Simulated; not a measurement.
# Y2Pd6Ir3Zr, a composed functional +U: a self-consistent calculation at fixed positions

Program: an electronic-structure code (development build), plane waves with its own PAW datasets. The cell is a stack of two films. It was generated, and needn't be a real material.

## Input

Lengths are in Å, energies in eV and positions fractional. Keys for the starting density, mixing and convergence are left out.

```yaml
crystal:
  lattice:
    - [4.041589, 0.01461, -0.035497]
    - [-0.01461, -4.052776, 0.023014]
    - [-0.115344, -0.074781, 13.021751]
  atoms:
    - { symbol: "Y", position: [0.141976, 0.085033, 0.078772] }
    - { symbol: "Y", position: [0.132863, 0.109761, 0.403236] }
    - { symbol: Pd, position: [0.63749, 0.067281, 0.237542] }
    - { symbol: Pd, position: [0.674085, 0.083377, 0.573125] }
    - { symbol: Pd, position: [0.156237, 0.584514, 0.240765] }
    - { symbol: Pd, position: [0.155421, 0.575567, 0.56003] }
    - { symbol: Pd, position: [0.647334, 0.577306, 0.084199] }
    - { symbol: Pd, position: [0.633889, 0.60978, 0.401451] }
    - { symbol: Ir, position: [0.986951, 0.88102, 0.749196] }
    - { symbol: Ir, position: [0.50125, 0.367523, 0.746934] }
    - { symbol: Ir, position: [0.002333, 0.365318, 0.901218] }
    - { symbol: Zr, position: [0.490262, 0.857568, 0.900257] }
kpoints:
  mp_grid: { grid: [5, 5, 2], shift: [0.0, 0.0, 0.5] }
magnetization:
  spin_polarized: false
scf:
  occupations: { method: fermi_dirac }
  lower_state_search: "off"
hamiltonian:
  pseudopotentials: { kind: paw }
  xc: { exchange: r2scan, correlation: pbesol }
  hubbard:
    projectors: all-electron-ortho-atomic
    sites: [{ species: Ir, l: d, u_eff: 3.82 }]
basis:
  ecutwfc: 500
```

## Result

- Free energy: -89781.9934 eV per cell, -7481.8328 eV per atom (its zero depends on the PAW datasets)
- Energy extrapolated to zero smearing: -89781.8949 eV per cell
- Valence electrons: 193
- k-points at the start of the run: 25
- Spin: not polarised

Electrons near each atom are the smooth valence density's integral over a sphere (radii in Å: Y 1.40, Pd 1.40, Ir 1.40, Zr 1.40). The spheres may overlap, only waves up to 11 Å⁻¹ are summed, and the values aren't ionic charges.

| Atom | Electrons |
|---|---|
| Y 1 | 9.14 |
| Y 2 | 9.00 |
| Pd 3 | 17.41 |
| Pd 4 | 17.27 |
| Pd 5 | 17.41 |
| Pd 6 | 17.26 |
| Pd 7 | 17.47 |
| Pd 8 | 17.39 |
| Ir 9 | 15.96 |
| Ir 10 | 15.95 |
| Ir 11 | 16.18 |
| Zr 12 | 10.06 |

Eigenvalues of the Hubbard occupation matrices (for one spin):

- Ir 9 5d: 0.72 0.74 0.82 0.90 0.92
- Ir 10 5d: 0.71 0.74 0.82 0.90 0.94
- Ir 11 5d: 0.77 0.78 0.79 0.88 0.90

Long-wave Fourier components of the smooth valence density, as its integral over the cell times exp(-iG·r), in electrons:

| h k l | d, Å | Re | Im |
|---|---|---|---|
| 0 0 1 | 13.020 | -5.89 | -1.43 |
| 0 0 2 | 6.510 | -11.3 | -3.33 |
| 0 0 3 | 4.340 | -13.9 | 7.20 |
| 0 1 0 | 4.053 | -14.3 | 4.12 |
| 1 0 0 | 4.041 | -3.82 | 11.4 |
| 0 1 1 | 3.882 | 6.26 | 2.01 |
| 1 0 -1 | 3.879 | -0.51 | -9.09 |
| 0 1 -1 | 3.857 | -11.7 | -8.95 |
| 1 0 1 | 3.840 | 6.00 | 8.79 |
| 1 0 -2 | 3.461 | -1.38 | -1.14 |
| 0 1 2 | 3.458 | -8.26 | -2.68 |
| 0 1 -2 | 3.423 | -8.46 | 5.11 |
| 1 0 2 | 3.407 | 4.16 | 7.04 |
| 0 0 4 | 3.255 | 6.68 | -10.7 |

This state isn't known to be the ground state.
